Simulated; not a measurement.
# RuScBa2O6, PBEsol +U with spin-orbit coupling: a self-consistent calculation at fixed positions

Program: an electronic-structure code (development build), plane waves with its own PAW datasets. The cell is a known structure type with other elements put in, at an estimated volume. It was generated, and needn't be a real material.

## Input

Lengths are in Å, energies in eV and positions fractional. Keys for the starting density, mixing and convergence are left out.

```yaml
crystal:
  lattice:
    - [0.0, 4.07723058, 4.07723058]
    - [4.07723058, 0.0, 4.07723058]
    - [4.07723058, 4.07723058, 0.0]
  atoms:
    - { symbol: Ru, position: [0.0, 0.0, 0.0] }
    - { symbol: Sc, position: [0.5, 0.5, 0.5] }
    - { symbol: Ba, position: [0.25, 0.25, 0.25] }
    - { symbol: Ba, position: [0.75, 0.75, 0.75] }
    - { symbol: O, position: [0.759980391, 0.240019609, 0.240019609] }
    - { symbol: O, position: [0.240019609, 0.759980391, 0.759980391] }
    - { symbol: O, position: [0.240019609, 0.759980391, 0.240019609] }
    - { symbol: O, position: [0.759980391, 0.240019609, 0.759980391] }
    - { symbol: O, position: [0.240019609, 0.240019609, 0.759980391] }
    - { symbol: O, position: [0.759980391, 0.759980391, 0.240019609] }
kpoints:
  mp_grid: { grid: [4, 4, 4], shift: [0.0, 0.0, 0.0] }
magnetization:
  noncollinear: true
  spin_orbit: true
scf:
  occupations: { method: gaussian, width: 0.0119 }
hamiltonian:
  pseudopotentials: { kind: paw_fr }
  xc: pbesol
  hubbard:
    projectors: all-electron-ortho-atomic
    sites: [{ species: Ru, l: d, u_eff: 3.98 }]
basis:
  ecutwfc: 420
```

## Result

- Free energy: -23035.2085 eV per cell, -2303.5209 eV per atom (its zero depends on the PAW datasets)
- Energy extrapolated to zero smearing: -23035.2079 eV per cell
- Valence electrons: 83
- k-points at the start of the run: 8
- Spin: spinor wavefunctions, with every site's spin moment under 0.01 μB

Electrons near each atom are the smooth valence density's integral over a sphere (radii in Å: Ru 1.40, Sc 1.40, Ba 1.40, O 0.95). The spheres may overlap, only waves up to 11 Å⁻¹ are summed, and the values aren't ionic charges.

| Atom | Electrons |
|---|---|
| Ru 1 | 15.93 |
| Sc 2 | 10.04 |
| Ba 3 | 7.39 |
| Ba 4 | 7.39 |
| O 5 | 5.66 |
| O 6 | 5.66 |
| O 7 | 5.66 |
| O 8 | 5.66 |
| O 9 | 5.66 |
| O 10 | 5.66 |

Eigenvalues of the Hubbard occupation matrices (spin and orbital together):

- Ru 1 4d: 0.44 0.44 0.45 0.45 0.45 0.45 0.89 0.89 0.89 0.89

Long-wave Fourier components of the smooth valence density, as its integral over the cell times exp(-iG·r), in electrons:

| h k l | d, Å | Re | Im |
|---|---|---|---|
| 0 0 1 | 4.708 | 6.20 | 0.00 |
| 0 1 0 | 4.708 | 6.20 | 0.00 |
| 1 0 0 | 4.708 | 6.20 | 0.00 |
| 1 1 1 | 4.708 | 6.20 | 0.00 |
| 0 1 1 | 4.077 | 19.2 | 0.00 |
| 1 0 1 | 4.077 | 19.2 | 0.00 |
| 1 1 0 | 4.077 | 19.2 | 0.00 |
| 0 1 -1 | 2.883 | 12.9 | 0.00 |
| 1 0 -1 | 2.883 | 12.9 | 0.00 |
| 1 1 2 | 2.883 | 12.9 | 0.00 |
| 1 -1 0 | 2.883 | 12.9 | 0.00 |
| 1 2 1 | 2.883 | 12.9 | 0.00 |
| 2 1 1 | 2.883 | 12.9 | 0.00 |
| 0 1 2 | 2.459 | 1.99 | 0.00 |

A later search on this cell and these settings reached a state 68 meV per atom lower, so the state above isn't the ground state.
